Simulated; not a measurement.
# Zr4Re8, PBE: a self-consistent calculation at fixed positions

Program: an electronic-structure code (development build), plane waves with its own PAW datasets. The cell matches entry 1539258 of the Crystallography Open Database, at 0.996 times its volume per atom.

## Input

Lengths are in Å, energies in eV and positions fractional. Keys for the starting density, mixing and convergence are left out.

```yaml
crystal:
  lattice:
    - [5.253253, 0.0, 0.0]
    - [-2.626627, 4.549451, 0.0]
    - [0.0, 0.0, 8.580347]
  atoms:
    - { symbol: Zr, position: [0.3333, 0.6667, 0.058] }
    - { symbol: Zr, position: [0.6666, 0.3333, 0.558] }
    - { symbol: Zr, position: [0.3333, 0.6667, 0.442] }
    - { symbol: Zr, position: [0.6667, 0.3334, 0.942] }
    - { symbol: Re, position: [0.833, 0.666, 0.25] }
    - { symbol: Re, position: [0.167, 0.833, 0.75] }
    - { symbol: Re, position: [0.334, 0.167, 0.25] }
    - { symbol: Re, position: [0.167, 0.334, 0.75] }
    - { symbol: Re, position: [0.833, 0.167, 0.25] }
    - { symbol: Re, position: [0.666, 0.833, 0.75] }
    - { symbol: Re, position: [0.0, 0.0, 0.0] }
    - { symbol: Re, position: [0.0, 0.0, 0.5] }
kpoints:
  mp_grid: { grid: [4, 4, 2], shift: [0.0, 0.0, 0.0] }
magnetization:
  spin_polarized: false
scf:
  occupations: { method: fermi_dirac }
  lower_state_search: "off"
hamiltonian:
  pseudopotentials: { kind: paw }
  xc: pbe
basis:
  ecutwfc: 420
```

## Result

- Free energy: -103684.1530 eV per cell, -8640.3461 eV per atom (its zero depends on the PAW datasets)
- Energy extrapolated to zero smearing: -103683.9636 eV per cell
- Valence electrons: 168
- k-points at the start of the run: 14
- Spin: not polarised

Electrons near each atom are the smooth valence density's integral over a sphere (radii in Å: Zr 1.40, Re 1.40). The spheres may overlap, only waves up to 11 Å⁻¹ are summed, and the values aren't ionic charges.

| Atom | Electrons |
|---|---|
| Zr 1 | 10.07 |
| Zr 2 | 10.07 |
| Zr 3 | 10.07 |
| Zr 4 | 10.07 |
| Re 5 | 13.98 |
| Re 6 | 13.98 |
| Re 7 | 13.98 |
| Re 8 | 13.98 |
| Re 9 | 13.98 |
| Re 10 | 13.98 |
| Re 11 | 13.99 |
| Re 12 | 13.99 |

Long-wave Fourier components of the smooth valence density, as its integral over the cell times exp(-iG·r), in electrons:

| h k l | d, Å | Re | Im |
|---|---|---|---|
| 1 -1 0 | 4.550 | 16.8 | -0.01 |
| 1 0 0 | 4.550 | 16.8 | 0.00 |
| 0 1 0 | 4.550 | 16.8 | 0.00 |
| 0 0 2 | 4.290 | -19.4 | 0.00 |
| 1 -1 1 | 4.019 | -8.72 | 0.00 |
| 1 -1 -1 | 4.019 | 8.72 | 0.00 |
| 0 1 1 | 4.019 | -8.72 | 0.00 |
| 0 1 -1 | 4.019 | 8.72 | 0.00 |
| 1 0 1 | 4.019 | 8.72 | 0.00 |
| 1 0 -1 | 4.019 | -8.72 | 0.00 |
| 1 -1 2 | 3.121 | -0.46 | 0.00 |
| 1 -1 -2 | 3.121 | -0.46 | 0.00 |
| 0 1 2 | 3.121 | -0.46 | 0.00 |
| 0 1 -2 | 3.121 | -0.46 | 0.00 |

This state isn't known to be the ground state.
